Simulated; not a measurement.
# NiO2H2, HSE06: a self-consistent calculation at fixed positions

Program: an electronic-structure code (development build), plane waves with its own PAW datasets. The cell is strained, with displaced atoms. It was generated, and needn't be a real material.

## Input

Lengths are in Å, energies in eV and positions fractional. Keys for the starting density, mixing and convergence are left out.

```yaml
crystal:
  lattice:
    - [3.197728, -0.000518, 0.013138]
    - [-1.599313, 2.782018, 0.005398]
    - [0.019352, 0.020355, 4.736593]
  atoms:
    - { symbol: Ni, position: [0.017063, 0.032143, 0.002488], spin: 2.0 }
    - { symbol: O, position: [0.332381, 0.669202, 0.213064] }
    - { symbol: O, position: [0.671726, 0.368472, 0.778978] }
    - { symbol: H, position: [0.299943, 0.680926, 0.447326] }
    - { symbol: H, position: [0.636702, 0.289334, 0.578825] }
kpoints:
  mp_grid: { grid: [4, 4, 2], shift: [0, 0, 0] }
magnetization:
  spin_polarized: true
scf:
  occupations: { method: fermi_dirac }
hamiltonian:
  pseudopotentials: { kind: paw }
  xc: hse06
basis:
  ecutwfc: 420
```

## Result

The hybrid ran on the mesh above. Its free energy and density were then corrected to a 6×6×4 mesh, by adding the change that a PBE run showed between the two meshes.

- Free energy: -7004.4350 eV per cell, -1400.8870 eV per atom (its zero depends on the PAW datasets)
- Valence electrons: 32
- k-points at the start of the run: 20
- Spin: collinear
- Total spin moment of the cell: about 2.0 μB

Electrons near each atom are the smooth valence density's integral over a sphere (radii in Å: Ni 1.38, O 0.95, H 0.66). The spheres may overlap, only waves up to 11 Å⁻¹ are summed, and the values aren't ionic charges. The spin moments are the program's own, from other spheres that don't overlap.

| Atom | Electrons | Spin moment, μB |
|---|---|---|
| Ni 1 | 17.33 | 1.73 |
| O 2 | 5.76 | 0.07 |
| O 3 | 5.87 | 0.05 |
| H 4 | 0.75 | 0.00 |
| H 5 | 1.04 | 0.00 |

Long-wave Fourier components of the smooth valence density, as its integral over the cell times exp(-iG·r), in electrons:

| h k l | d, Å | Re | Im |
|---|---|---|---|
| 0 0 1 | 4.736 | 16.6 | -0.08 |
| 0 1 0 | 2.782 | 7.42 | -2.07 |
| 1 -1 0 | 2.773 | 8.68 | 0.75 |
| 1 0 0 | 2.772 | 8.30 | -1.39 |
| 0 1 1 | 2.408 | 17.4 | -3.08 |
| 1 0 1 | 2.404 | 4.73 | -1.59 |
| 1 -1 1 | 2.396 | 18.5 | 1.73 |
| 1 -1 -1 | 2.390 | 4.76 | 0.79 |
| 0 1 -1 | 2.390 | 4.89 | -1.24 |
| 1 0 -1 | 2.381 | 18.1 | -1.13 |
| 0 0 2 | 2.368 | 5.39 | -0.80 |
| 0 1 2 | 1.811 | 13.3 | -2.48 |
| 1 0 2 | 1.811 | 10.3 | -1.33 |
| 1 -1 2 | 1.803 | 12.8 | 1.26 |

This state isn't known to be the ground state.
